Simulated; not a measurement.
# SnLuPd2, HSE06: a self-consistent calculation at fixed positions

Program: an electronic-structure code (development build), plane waves with its own PAW datasets. The cell is strained, with displaced atoms. It was generated, and needn't be a real material.

## Input

Lengths are in Å, energies in eV and positions fractional. Keys for the starting density, mixing and convergence are left out.

```yaml
crystal:
  lattice:
    - [-0.009266, 3.385094, 3.360429]
    - [3.312731, 0.001444, 3.349719]
    - [3.248566, 3.310219, 0.065608]
  atoms:
    - { symbol: Sn, position: [0.496525, 0.507454, 0.526573] }
    - { symbol: Lu, position: [0.994036, 0.005473, 0.023832] }
    - { symbol: Pd, position: [0.265944, 0.250619, 0.257093], spin: 1.0 }
    - { symbol: Pd, position: [0.72, 0.811441, 0.688009], spin: 1.0 }
kpoints:
  mp_grid: { grid: [3, 3, 3], shift: [0, 0, 0] }
magnetization:
  spin_polarized: true
scf:
  occupations: { method: fermi_dirac }
hamiltonian:
  pseudopotentials: { kind: paw }
  xc: hse06
basis:
  ecutwfc: 420
```

## Result

The hybrid ran on the mesh above. Its free energy and density were then corrected to a 5×5×5 mesh, by adding the change that a PBE run showed between the two meshes.

- Free energy: -34714.8173 eV per cell, -8678.7043 eV per atom (its zero depends on the PAW datasets)
- Valence electrons: 75
- k-points at the start of the run: 14
- Spin: collinear, with every site's spin moment under 0.01 μB

Electrons near each atom are the smooth valence density's integral over a sphere (radii in Å: Sn 1.40, Lu 1.40, Pd 1.40). The spheres may overlap, only waves up to 11 Å⁻¹ are summed, and the values aren't ionic charges.

| Atom | Electrons |
|---|---|
| Sn 1 | 12.38 |
| Lu 2 | 23.00 |
| Pd 3 | 17.46 |
| Pd 4 | 17.53 |

Long-wave Fourier components of the smooth valence density, as its integral over the cell times exp(-iG·r), in electrons:

| h k l | d, Å | Re | Im |
|---|---|---|---|
| 1 0 0 | 3.866 | 5.64 | 0.33 |
| 1 1 1 | 3.853 | 14.3 | -0.87 |
| 0 1 0 | 3.851 | 14.8 | -1.22 |
| 0 0 1 | 3.752 | 3.69 | -2.31 |
| 1 0 1 | 3.346 | 3.79 | -8.48 |
| 1 1 0 | 3.321 | 2.09 | 3.65 |
| 0 1 1 | 3.284 | 1.29 | -4.64 |
| 2 1 1 | 2.385 | 38.8 | -1.51 |
| 1 -1 0 | 2.370 | 38.0 | 5.66 |
| 1 2 1 | 2.355 | 38.7 | -7.32 |
| 0 1 -1 | 2.330 | 36.1 | -3.62 |
| 1 1 2 | 2.318 | 36.0 | -3.12 |
| 1 0 -1 | 2.316 | 38.0 | 1.50 |
| 2 0 1 | 2.035 | 14.6 | 1.59 |

This state isn't known to be the ground state.
